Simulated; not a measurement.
# SCrO4, PBE0: a self-consistent calculation at fixed positions

Program: an electronic-structure code (development build), plane waves with its own PAW datasets. The cell is a known structure type with other elements put in, at an estimated volume. It was generated, and needn't be a real material.

## Input

Lengths are in Å, energies in eV and positions fractional. Keys for the starting density, mixing and convergence are left out.

```yaml
crystal:
  lattice:
    - [0.0, 4.64557785, 0.0]
    - [4.64557785, 0.0, 0.0]
    - [2.32278943, 2.32278943, -3.56954152]
  atoms:
    - { symbol: S, position: [0.0, 0.0, 0.0] }
    - { symbol: Cr, position: [0.75, 0.25, 0.5], spin: 3.0 }
    - { symbol: O, position: [0.364, 0.002, 0.74] }
    - { symbol: O, position: [0.998, 0.104, 0.26] }
    - { symbol: O, position: [0.896, 0.258, 0.74] }
    - { symbol: O, position: [0.742, 0.636, 0.26] }
kpoints:
  mp_grid: { grid: [5, 5, 5], shift: [0, 0, 0] }
magnetization:
  spin_polarized: true
scf:
  occupations: { method: fermi_dirac }
hamiltonian:
  pseudopotentials: { kind: paw }
  xc: pbe0
basis:
  ecutwfc: 420
```

## Result

- Free energy: -6539.9355 eV per cell, -1089.9893 eV per atom (its zero depends on the PAW datasets)
- Energy extrapolated to zero smearing: -6539.9355 eV per cell
- Valence electrons: 44
- k-points at the start of the run: 21
- Spin: collinear
- Total spin moment of the cell: about 4.0 μB

Electrons near each atom are the smooth valence density's integral over a sphere (radii in Å: S 1.32, Cr 1.40, O 0.95). The spheres may overlap, only waves up to 11 Å⁻¹ are summed, and the values aren't ionic charges. The spin moments are the program's own, from other spheres that don't overlap.

| Atom | Electrons | Spin moment, μB |
|---|---|---|
| S 1 | 8.87 | 0.14 |
| Cr 2 | 17.57 | 2.21 |
| O 3 | 6.10 | 0.05 |
| O 4 | 6.10 | 0.05 |
| O 5 | 6.10 | 0.05 |
| O 6 | 6.10 | 0.05 |

Long-wave Fourier components of the smooth valence density, as its integral over the cell times exp(-iG·r), in electrons:

| h k l | d, Å | Re | Im |
|---|---|---|---|
| 0 1 0 | 3.894 | 8.69 | -15.1 |
| 1 0 0 | 3.894 | 8.69 | 15.1 |
| 0 1 1 | 3.894 | 8.69 | 15.1 |
| 1 0 1 | 3.894 | 8.69 | -15.1 |
| 0 0 1 | 3.570 | -8.65 | 0.00 |
| 1 1 1 | 3.285 | -6.06 | 0.00 |
| 1 -1 0 | 3.285 | -6.06 | 0.00 |
| 1 1 0 | 2.417 | 9.38 | -10.9 |
| 1 1 2 | 2.417 | 9.38 | 10.9 |
| 1 -1 1 | 2.417 | 9.38 | -10.9 |
| 1 -1 -1 | 2.417 | 9.38 | 10.9 |
| 0 2 1 | 2.323 | 1.75 | 0.00 |
| 2 0 1 | 2.323 | 1.75 | 0.00 |
| 0 1 -1 | 2.118 | -3.14 | 4.58 |

This state isn't known to be the ground state. A hybrid can settle in a wrong state on a partly filled d or f shell, so these values are doubtful.
